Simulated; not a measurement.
# C4O8, RPBE: a self-consistent calculation at fixed positions

Program: an electronic-structure code (development build), plane waves with its own PAW datasets. The cell is strained, with displaced atoms. It was generated, and needn't be a real material.

## Input

Lengths are in Å, energies in eV and positions fractional. Keys for the starting density, mixing and convergence are left out.

```yaml
crystal:
  lattice:
    - [5.67432494, -0.0221713, 0.0362079]
    - [-0.0221713, 5.72023337, -0.01065594]
    - [0.0362079, -0.01065594, 5.66067944]
  atoms:
    - { symbol: C, position: [0.00058872, 0.00324383, 0.00441795] }
    - { symbol: C, position: [0.49832186, 0.99425543, 0.49286273] }
    - { symbol: C, position: [0.48789056, 0.505718, 0.00464236] }
    - { symbol: C, position: [0.00095623, 0.50453603, 0.49598079] }
    - { symbol: O, position: [0.10864646, 0.11072471, 0.09899456] }
    - { symbol: O, position: [0.38674334, 0.89137665, 0.60101722] }
    - { symbol: O, position: [0.62057225, 0.40067342, 0.89125629] }
    - { symbol: O, position: [0.88418217, 0.61102559, 0.40379704] }
    - { symbol: O, position: [0.88421646, 0.89268315, 0.89668763] }
    - { symbol: O, position: [0.61124141, 0.10400487, 0.38603279] }
    - { symbol: O, position: [0.39242329, 0.59224733, 0.09904786] }
    - { symbol: O, position: [0.10610279, 0.38777857, 0.60463863] }
kpoints:
  mp_grid: { grid: [3, 3, 3], shift: [0.0, 0.0, 0.0] }
magnetization:
  spin_polarized: false
scf:
  occupations: { method: fermi_dirac }
  lower_state_search: "off"
hamiltonian:
  pseudopotentials: { kind: paw }
  xc: rpbe
basis:
  ecutwfc: 420
```

## Result

- Free energy: -5548.6881 eV per cell, -462.3907 eV per atom (its zero depends on the PAW datasets)
- Energy extrapolated to zero smearing: -5548.6881 eV per cell
- Valence electrons: 64
- k-points at the start of the run: 14
- Spin: not polarised

Electrons near each atom are the smooth valence density's integral over a sphere (radii in Å: C 1.06, O 0.95). The spheres may overlap, only waves up to 11 Å⁻¹ are summed, and the values aren't ionic charges.

| Atom | Electrons |
|---|---|
| C 1 | 7.23 |
| C 2 | 7.17 |
| C 3 | 7.66 |
| C 4 | 7.08 |
| O 5 | 6.35 |
| O 6 | 6.27 |
| O 7 | 6.09 |
| O 8 | 6.28 |
| O 9 | 6.18 |
| O 10 | 6.23 |
| O 11 | 6.62 |
| O 12 | 6.18 |

Long-wave Fourier components of the smooth valence density, as its integral over the cell times exp(-iG·r), in electrons:

| h k l | d, Å | Re | Im |
|---|---|---|---|
| 0 1 0 | 5.720 | -0.34 | -0.04 |
| 1 0 0 | 5.674 | 0.14 | 0.57 |
| 0 0 1 | 5.660 | 0.15 | 0.01 |
| 1 -1 0 | 4.044 | 0.81 | 0.45 |
| 1 0 1 | 4.033 | -0.16 | 0.62 |
| 0 1 -1 | 4.031 | 0.08 | -0.07 |
| 0 1 1 | 4.016 | -0.66 | -1.21 |
| 1 1 0 | 4.013 | -0.19 | -0.51 |
| 1 0 -1 | 3.982 | -0.07 | -0.50 |
| 1 -1 1 | 3.309 | 27.2 | 0.63 |
| 1 1 1 | 3.284 | 27.6 | 0.63 |
| 1 -1 -1 | 3.272 | 26.6 | 0.64 |
| 1 1 -1 | 3.264 | 25.6 | 0.21 |
| 0 2 0 | 2.860 | 16.2 | -0.05 |

This state isn't known to be the ground state.
